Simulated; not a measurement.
# Co2Bi4O8I2, r2SCAN +U: a self-consistent calculation at fixed positions

Program: an electronic-structure code (development build), plane waves with its own PAW datasets. The cell is a slab in vacuum. It was generated, and needn't be a real material.

## Input

Lengths are in Å, energies in eV and positions fractional. Keys for the starting density, mixing and convergence are left out.

```yaml
crystal:
  lattice:
    - [9.686727, 0.0, 0.0]
    - [0.018343, -3.750478, 0.0]
    - [0.0, 0.0, 22.77413599]
  atoms:
    - { symbol: Co, position: [0.005269, 0.98979, 0.37323041] }
    - { symbol: Co, position: [0.991883, 0.072463, 0.54055986] }
    - { symbol: Bi, position: [0.722563, 0.546821, 0.46169324] }
    - { symbol: Bi, position: [0.708077, 0.655939, 0.6220422] }
    - { symbol: Bi, position: [0.254742, 0.544532, 0.46542319] }
    - { symbol: Bi, position: [0.231367, 0.649298, 0.6267696] }
    - { symbol: O, position: [0.8523, 0.069353, 0.47081582] }
    - { symbol: O, position: [0.829568, 0.133269, 0.62495561] }
    - { symbol: O, position: [0.861873, 0.500409, 0.37903994] }
    - { symbol: O, position: [0.820952, 0.577597, 0.53982061] }
    - { symbol: O, position: [0.124987, 0.072009, 0.46524968] }
    - { symbol: O, position: [0.114741, 0.0992, 0.62117632] }
    - { symbol: O, position: [0.138381, 0.498065, 0.37928581] }
    - { symbol: O, position: [0.1341, 0.612124, 0.54287874] }
    - { symbol: I, position: [0.507761, 0.97585, 0.37762806] }
    - { symbol: I, position: [0.482032, 0.122177, 0.54183195] }
kpoints:
  mp_grid: { grid: [2, 5, 1], shift: [0.5, 0.0, 0.0] }
magnetization:
  spin_polarized: false
scf:
  occupations: { method: fermi_dirac }
  lower_state_search: "off"
hamiltonian:
  pseudopotentials: { kind: paw }
  xc: r2scan
  hubbard:
    projectors: all-electron-ortho-atomic
    sites: [{ species: Co, l: d, u_eff: 6.76 }]
efield:
  axis: 3
  dipole_correction: true
basis:
  ecutwfc: 500
```

## Result

- Free energy: -79490.6688 eV per cell, -4968.1668 eV per atom (its zero depends on the PAW datasets)
- Energy extrapolated to zero smearing: -79490.6028 eV per cell
- Valence electrons: 176
- k-points at the start of the run: 5
- Spin: not polarised

Electrons near each atom are the smooth valence density's integral over a sphere (radii in Å: Co 1.39, Bi 1.40, O 0.95, I 1.40). The spheres may overlap, only waves up to 11 Å⁻¹ are summed, and the values aren't ionic charges.

| Atom | Electrons |
|---|---|
| Co 1 | 15.61 |
| Co 2 | 15.95 |
| Bi 3 | 12.85 |
| Bi 4 | 12.72 |
| Bi 5 | 12.78 |
| Bi 6 | 12.81 |
| O 7 | 5.61 |
| O 8 | 5.58 |
| O 9 | 5.43 |
| O 10 | 5.70 |
| O 11 | 5.62 |
| O 12 | 5.65 |
| O 13 | 5.47 |
| O 14 | 5.71 |
| I 15 | 15.04 |
| I 16 | 15.15 |

Eigenvalues of the Hubbard occupation matrices (for one spin):

- Co 1 3d: 0.06 0.57 1.00 1.00 1.00
- Co 2 3d: 0.10 0.51 1.00 1.00 1.00

Long-wave Fourier components of the smooth valence density, as its integral over the cell times exp(-iG·r), in electrons:

| h k l | d, Å | Re | Im |
|---|---|---|---|
| 0 0 1 | 22.774 | -147 | -0.34 |
| 0 0 2 | 11.387 | 76.3 | -0.42 |
| 1 0 0 | 9.687 | 24.9 | 1.53 |
| 1 0 1 | 8.914 | -20.7 | -2.48 |
| 1 0 -1 | 8.914 | -20.7 | -0.25 |
| 0 0 3 | 7.591 | -4.59 | 3.08 |
| 1 0 2 | 7.378 | 10.5 | 1.99 |
| 1 0 -2 | 7.378 | 10.1 | -0.29 |
| 1 0 3 | 5.975 | 0.03 | 0.49 |
| 1 0 -3 | 5.975 | 0.70 | -0.53 |
| 0 0 4 | 5.694 | -33.0 | -7.49 |
| 1 0 4 | 4.908 | -5.40 | -4.25 |
| 1 0 -4 | 4.908 | -5.89 | 2.55 |
| 2 0 0 | 4.843 | 4.14 | -11.2 |

This state isn't known to be the ground state.
